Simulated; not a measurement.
# Cu10Gd2, PBE: a self-consistent calculation at fixed positions

Program: an electronic-structure code (development build), plane waves with its own PAW datasets. The cell matches entry 1524015 of the Crystallography Open Database, at 1.039 times its volume per atom.

## Input

Lengths are in Å, energies in eV and positions fractional. Keys for the starting density, mixing and convergence are left out.

```yaml
crystal:
  lattice:
    - [5.07378421, 0.0, 0.0]
    - [-5.07378421, 8.78805755, 0.0]
    - [0.0, 0.0, 4.17245328]
  atoms:
    - { symbol: Cu, position: [0.5, 0.0, 0.5] }
    - { symbol: Cu, position: [0.5, 0.5, 0.5] }
    - { symbol: Cu, position: [0.5, 0.25, 0.5] }
    - { symbol: Cu, position: [0.5, 0.75, 0.5] }
    - { symbol: Cu, position: [0.0, 0.25, 0.5] }
    - { symbol: Cu, position: [0.0, 0.75, 0.5] }
    - { symbol: Cu, position: [0.3333, 0.33335, 0.0] }
    - { symbol: Cu, position: [0.3333, 0.83335, 0.0] }
    - { symbol: Cu, position: [0.6666, 0.16665, 0.0] }
    - { symbol: Cu, position: [0.6666, 0.66665, 0.0] }
    - { symbol: Gd, position: [0.0, 0.0, 0.0] }
    - { symbol: Gd, position: [0.0, 0.5, 0.0] }
kpoints:
  mp_grid: { grid: [4, 2, 4], shift: [0.0, 0.5, 0.5] }
magnetization:
  spin_polarized: true
scf:
  occupations: { method: fermi_dirac }
hamiltonian:
  pseudopotentials: { kind: paw }
  xc: pbe
basis:
  ecutwfc: 420
```

## Result

- Free energy: -84918.4669 eV per cell, -7076.5389 eV per atom (its zero depends on the PAW datasets)
- Energy extrapolated to zero smearing: -84918.3423 eV per cell
- Valence electrons: 226
- k-points at the start of the run: 16 (the crystal's symmetry wasn't imposed)
- Spin: collinear

Electrons near each atom are the smooth valence density's integral over a sphere (radii in Å: Cu 1.40, Gd 1.40). The spheres may overlap, only waves up to 11 Å⁻¹ are summed, and the values aren't ionic charges. The spin moments are the program's own, from other spheres that don't overlap.

| Atom | Electrons | Spin moment, μB |
|---|---|---|
| Cu 1 | 18.76 | 0.01 |
| Cu 2 | 18.76 | 0.01 |
| Cu 3 | 18.76 | 0.02 |
| Cu 4 | 18.76 | 0.02 |
| Cu 5 | 18.76 | 0.02 |
| Cu 6 | 18.76 | 0.02 |
| Cu 7 | 18.72 | 0.01 |
| Cu 8 | 18.72 | 0.01 |
| Cu 9 | 18.72 | 0.01 |
| Cu 10 | 18.72 | 0.01 |
| Gd 11 | 15.68 | 6.94 |
| Gd 12 | 15.68 | 6.94 |

Long-wave Fourier components of the smooth valence density, as its integral over the cell times exp(-iG·r), in electrons:

| h k l | d, Å | Re | Im |
|---|---|---|---|
| 0 2 0 | 4.394 | -39.7 | 0.00 |
| 1 0 0 | 4.394 | -39.7 | -0.01 |
| 1 -2 0 | 4.394 | -39.7 | -0.01 |
| 0 0 1 | 4.173 | -6.58 | 0.00 |
| 0 2 1 | 3.026 | 20.9 | 0.00 |
| 0 2 -1 | 3.026 | 20.9 | 0.00 |
| 1 0 1 | 3.026 | 20.9 | -0.01 |
| 1 0 -1 | 3.026 | 20.9 | -0.01 |
| 1 -2 1 | 3.026 | 20.9 | -0.01 |
| 1 -2 -1 | 3.026 | 20.9 | -0.01 |
| 1 2 0 | 2.537 | 44.3 | 0.02 |
| 1 -4 0 | 2.537 | 44.3 | 0.02 |
| 2 -2 0 | 2.537 | 44.2 | 0.03 |
| 0 4 0 | 2.197 | 63.5 | 0.00 |

This state isn't known to be the ground state.
